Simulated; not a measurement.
# SnMo, PBE: a self-consistent calculation at fixed positions

Program: an electronic-structure code (development build), plane waves with its own PAW datasets. The cell is a known structure type with other elements put in, then strained and with its atoms displaced. It was generated, and needn't be a real material.

## Input

Lengths are in Å, energies in eV and positions fractional. Keys for the starting density, mixing and convergence are left out.

```yaml
crystal:
  lattice:
    - [-0.002481, 3.853502, 0.000148]
    - [3.855084, -0.002481, -0.005003]
    - [1.930195, 1.925395, -3.001066]
  atoms:
    - { symbol: Sn, position: [0.970579, 0.984297, 0.012321] }
    - { symbol: Mo, position: [0.392945, 0.446282, 0.151635] }
kpoints:
  mp_grid: { grid: [6, 6, 6], shift: [0.0, 0.0, 0.5] }
magnetization:
  spin_polarized: false
scf:
  occupations: { method: fermi_dirac }
  lower_state_search: "off"
hamiltonian:
  pseudopotentials: { kind: paw }
  xc: pbe
basis:
  ecutwfc: 420
```

## Result

- Free energy: -10977.9661 eV per cell, -5488.9830 eV per atom (its zero depends on the PAW datasets)
- Energy extrapolated to zero smearing: -10977.9015 eV per cell
- Valence electrons: 28
- k-points at the start of the run: 108
- Spin: not polarised

Electrons near each atom are the smooth valence density's integral over a sphere (radii in Å: Sn 1.40, Mo 1.40). The spheres may overlap, only waves up to 11 Å⁻¹ are summed, and the values aren't ionic charges.

| Atom | Electrons |
|---|---|
| Sn 1 | 12.53 |
| Mo 2 | 12.55 |

Long-wave Fourier components of the smooth valence density, as its integral over the cell times exp(-iG·r), in electrons:

| h k l | d, Å | Re | Im |
|---|---|---|---|
| 0 1 1 | 3.247 | 1.93 | 5.05 |
| 1 0 0 | 3.242 | 2.07 | -3.62 |
| 1 0 1 | 3.242 | 0.67 | 3.26 |
| 0 1 0 | 3.239 | 0.82 | -1.90 |
| 0 0 1 | 2.999 | 12.5 | -6.91 |
| 1 -1 0 | 2.727 | 13.9 | 2.91 |
| 1 1 1 | 2.724 | 14.1 | 1.91 |
| 1 -1 -1 | 2.019 | 6.46 | 5.16 |
| 1 1 2 | 2.018 | 8.03 | -2.81 |
| 1 -1 1 | 2.016 | 8.87 | -2.52 |
| 1 1 0 | 2.014 | 7.40 | 5.23 |
| 0 2 1 | 1.927 | 8.85 | -0.53 |
| 2 0 1 | 1.927 | 8.51 | 2.99 |
| 0 1 2 | 1.777 | 4.35 | 3.26 |

This state isn't known to be the ground state.
